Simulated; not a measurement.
# Co2N4C2As, PBE: a self-consistent calculation at fixed positions

Program: an electronic-structure code (development build), plane waves with its own PAW datasets. The cell is a crystal's, with a point defect. It was generated, and needn't be a real material.

## Input

Lengths are in Å, energies in eV and positions fractional. Keys for the starting density, mixing and convergence are left out.

```yaml
crystal:
  lattice:
    - [1.742938, 3.062562, -0.078667]
    - [-1.78314, 3.085772, -0.080122]
    - [0.004253, -0.267937, 10.428512]
  atoms:
    - { symbol: Co, position: [0.036468, 0.983153, 0.485938] }
    - { symbol: Co, position: [0.927327, 0.026376, 0.003327] }
    - { symbol: "N", position: [0.718474, 0.626692, 0.372903] }
    - { symbol: "N", position: [0.333265, 0.380606, 0.885856] }
    - { symbol: "N", position: [0.664922, 0.677854, 0.112757] }
    - { symbol: "N", position: [0.335712, 0.341414, 0.603364] }
    - { symbol: C, position: [0.740427, 0.650905, 0.246049] }
    - { symbol: C, position: [0.280782, 0.373019, 0.739303] }
    - { symbol: As, position: [0.681841, 0.593882, 0.729387] }
kpoints:
  mp_grid: { grid: [6, 6, 2], shift: [0.5, 0.5, 0.0] }
magnetization:
  spin_polarized: false
scf:
  occupations: { method: gaussian, width: 0.0364 }
  lower_state_search: "off"
hamiltonian:
  pseudopotentials: { kind: paw }
  xc: pbe
basis:
  ecutwfc: 420
```

## Result

- Free energy: -17133.2875 eV per cell, -1903.6986 eV per atom (its zero depends on the PAW datasets)
- Energy extrapolated to zero smearing: -17133.2859 eV per cell
- Valence electrons: 77
- k-points at the start of the run: 36
- Spin: not polarised

Electrons near each atom are the smooth valence density's integral over a sphere (radii in Å: Co 1.39, N 1.02, C 1.06, As 1.40). The spheres may overlap, only waves up to 11 Å⁻¹ are summed, and the values aren't ionic charges.

| Atom | Electrons |
|---|---|
| Co 1 | 16.04 |
| Co 2 | 16.07 |
| N 3 | 4.97 |
| N 4 | 4.72 |
| N 5 | 4.86 |
| N 6 | 4.91 |
| C 7 | 4.35 |
| C 8 | 4.58 |
| As 9 | 14.48 |

Long-wave Fourier components of the smooth valence density, as its integral over the cell times exp(-iG·r), in electrons:

| h k l | d, Å | Re | Im |
|---|---|---|---|
| 0 0 1 | 10.418 | -1.86 | 11.9 |
| 0 0 2 | 5.209 | 13.6 | -1.65 |
| 0 0 3 | 3.473 | 4.97 | -13.5 |
| 0 1 0 | 3.075 | 5.67 | 5.37 |
| 1 1 0 | 3.071 | 14.0 | -6.70 |
| 1 0 0 | 3.041 | 13.1 | 12.1 |
| 1 1 -1 | 2.988 | 1.52 | 7.53 |
| 0 1 -1 | 2.970 | -3.41 | 7.00 |
| 1 0 -1 | 2.939 | -4.00 | 13.5 |
| 0 1 1 | 2.929 | 5.71 | -12.5 |
| 1 1 1 | 2.905 | -0.68 | 4.65 |
| 1 0 1 | 2.899 | 1.76 | 1.21 |
| 1 1 -2 | 2.707 | 28.4 | 8.50 |
| 0 1 -2 | 2.679 | 31.1 | -8.78 |

This state isn't known to be the ground state.
